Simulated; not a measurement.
# Sc2Si2Cd2, a composed functional: a self-consistent calculation at fixed positions

Program: an electronic-structure code (development build), plane waves with its own PAW datasets. The cell is a known structure type with other elements put in, then strained and with its atoms displaced. It was generated, and needn't be a real material.

## Input

Lengths are in Å, energies in eV and positions fractional. Keys for the starting density, mixing and convergence are left out.

```yaml
crystal:
  lattice:
    - [0.002844, 4.20415, -0.000221]
    - [4.201452, 0.002844, -0.01592]
    - [2.131257, 2.103901, -7.658951]
  atoms:
    - { symbol: Sc, position: [0.51709, 0.078148, 0.952089] }
    - { symbol: Sc, position: [0.039664, 0.542457, 0.980158] }
    - { symbol: Si, position: [0.08934, 0.121908, 0.770084] }
    - { symbol: Si, position: [0.870499, 0.919356, 0.257959] }
    - { symbol: Cd, position: [0.326362, 0.392555, 0.344314] }
    - { symbol: Cd, position: [0.673837, 0.642791, 0.655818] }
kpoints:
  mp_grid: { grid: [5, 5, 3], shift: [0.0, 0.0, 0.5] }
magnetization:
  spin_polarized: false
scf:
  occupations: { method: cold, width: 0.0741 }
  lower_state_search: "off"
hamiltonian:
  pseudopotentials: { kind: paw }
  xc: { exchange: { rpw86: 0.24, slater: 0.76 }, correlation: lda }
basis:
  ecutwfc: 420
```

## Result

- Free energy: -21813.0258 eV per cell, -3635.5043 eV per atom (its zero depends on the PAW datasets)
- Energy extrapolated to zero smearing: -21813.0269 eV per cell
- Valence electrons: 70
- k-points at the start of the run: 38
- Spin: not polarised

Electrons near each atom are the smooth valence density's integral over a sphere (radii in Å: Sc 1.40, Si 1.40, Cd 1.40). The spheres may overlap, only waves up to 11 Å⁻¹ are summed, and the values aren't ionic charges.

| Atom | Electrons |
|---|---|
| Sc 1 | 9.80 |
| Sc 2 | 9.70 |
| Si 3 | 3.41 |
| Si 4 | 2.99 |
| Cd 5 | 18.61 |
| Cd 6 | 18.70 |

Long-wave Fourier components of the smooth valence density, as its integral over the cell times exp(-iG·r), in electrons:

| h k l | d, Å | Re | Im |
|---|---|---|---|
| 0 0 1 | 7.651 | -1.26 | 4.21 |
| 0 1 1 | 4.059 | -3.61 | -0.21 |
| 1 0 1 | 4.054 | -12.4 | -2.37 |
| 1 0 0 | 4.054 | -11.7 | -0.67 |
| 0 1 0 | 4.044 | -19.6 | 0.39 |
| 0 0 2 | 3.825 | -1.71 | 7.03 |
| 0 1 2 | 3.255 | 24.1 | -1.34 |
| 1 0 2 | 3.244 | 27.1 | -3.07 |
| 1 0 -1 | 3.244 | 26.7 | -0.16 |
| 0 1 -1 | 3.231 | 24.6 | -5.31 |
| 1 1 1 | 2.974 | 15.8 | 1.20 |
| 1 -1 0 | 2.970 | 15.3 | 0.88 |
| 1 1 2 | 2.777 | -31.3 | 3.80 |
| 1 -1 -1 | 2.773 | -31.4 | -2.07 |

This state isn't known to be the ground state.
